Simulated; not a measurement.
# YNaS2Ca2Ti2N4, a composed functional: a self-consistent calculation at fixed positions

Program: an electronic-structure code (development build), plane waves with its own PAW datasets. The cell is a stack of two films. It was generated, and needn't be a real material.

## Input

Lengths are in Å, energies in eV and positions fractional. Keys for the starting density, mixing and convergence are left out.

```yaml
crystal:
  lattice:
    - [7.817327, 0.066264, -0.068869]
    - [-0.032191, -3.802037, -0.000414]
    - [-0.064058, 0.000793, 7.327012]
  atoms:
    - { symbol: "Y", position: [0.220679, 0.944396, 0.22691] }
    - { symbol: Na, position: [0.717028, 0.942246, 0.213536] }
    - { symbol: S, position: [0.44012, 0.421735, 0.184188] }
    - { symbol: S, position: [0.970841, 0.397301, 0.197677] }
    - { symbol: Ca, position: [0.981144, 0.559167, 0.586804] }
    - { symbol: Ca, position: [0.26621, 0.033108, 0.821051] }
    - { symbol: Ti, position: [0.544032, 0.554369, 0.586295] }
    - { symbol: Ti, position: [0.721585, 0.072662, 0.859561] }
    - { symbol: "N", position: [0.589221, 0.565166, 0.852333] }
    - { symbol: "N", position: [0.6509, 0.081441, 0.615969] }
    - { symbol: "N", position: [0.273724, 0.581961, 0.626375] }
    - { symbol: "N", position: [0.951208, 0.09023, 0.866078] }
kpoints:
  mp_grid: { grid: [3, 5, 3], shift: [0.0, 0.5, 0.5] }
magnetization:
  spin_polarized: false
scf:
  occupations: { method: fermi_dirac, width: 0.1136 }
  lower_state_search: "off"
hamiltonian:
  pseudopotentials: { kind: paw }
  xc: { exchange: r2scan, correlation: pbesol }
basis:
  ecutwfc: 500
```

## Result

- Free energy: -17396.9094 eV per cell, -1449.7424 eV per atom (its zero depends on the PAW datasets)
- Energy extrapolated to zero smearing: -17396.9062 eV per cell
- Valence electrons: 96
- k-points at the start of the run: 23
- Spin: not polarised

Electrons near each atom are the smooth valence density's integral over a sphere (radii in Å: Y 1.40, Na 1.40, S 1.32, Ca 1.40, Ti 1.40, N 1.02). The spheres may overlap, only waves up to 11 Å⁻¹ are summed, and the values aren't ionic charges.

| Atom | Electrons |
|---|---|
| Y 1 | 8.86 |
| Na 2 | 8.31 |
| S 3 | 5.47 |
| S 4 | 5.41 |
| Ca 5 | 8.46 |
| Ca 6 | 8.56 |
| Ti 7 | 11.16 |
| Ti 8 | 11.78 |
| N 9 | 4.82 |
| N 10 | 4.95 |
| N 11 | 4.77 |
| N 12 | 4.83 |

Long-wave Fourier components of the smooth valence density, as its integral over the cell times exp(-iG·r), in electrons:

| h k l | d, Å | Re | Im |
|---|---|---|---|
| 1 0 0 | 7.816 | -7.09 | 6.91 |
| 0 0 1 | 7.326 | 0.18 | 13.2 |
| 1 0 -1 | 5.393 | 8.46 | 8.12 |
| 1 0 1 | 5.299 | -3.03 | -2.49 |
| 2 0 0 | 3.908 | -7.38 | -9.79 |
| 0 1 0 | 3.802 | 6.09 | 0.27 |
| 0 0 2 | 3.663 | -18.3 | -9.82 |
| 2 0 -1 | 3.473 | -15.3 | 0.72 |
| 1 -1 0 | 3.442 | 0.15 | 7.76 |
| 2 0 1 | 3.423 | -8.12 | 5.00 |
| 1 1 0 | 3.396 | 7.66 | 2.45 |
| 0 1 -1 | 3.375 | 15.9 | -4.45 |
| 0 1 1 | 3.374 | 21.0 | -10.7 |
| 1 0 -2 | 3.340 | 3.33 | -0.33 |

This state isn't known to be the ground state.
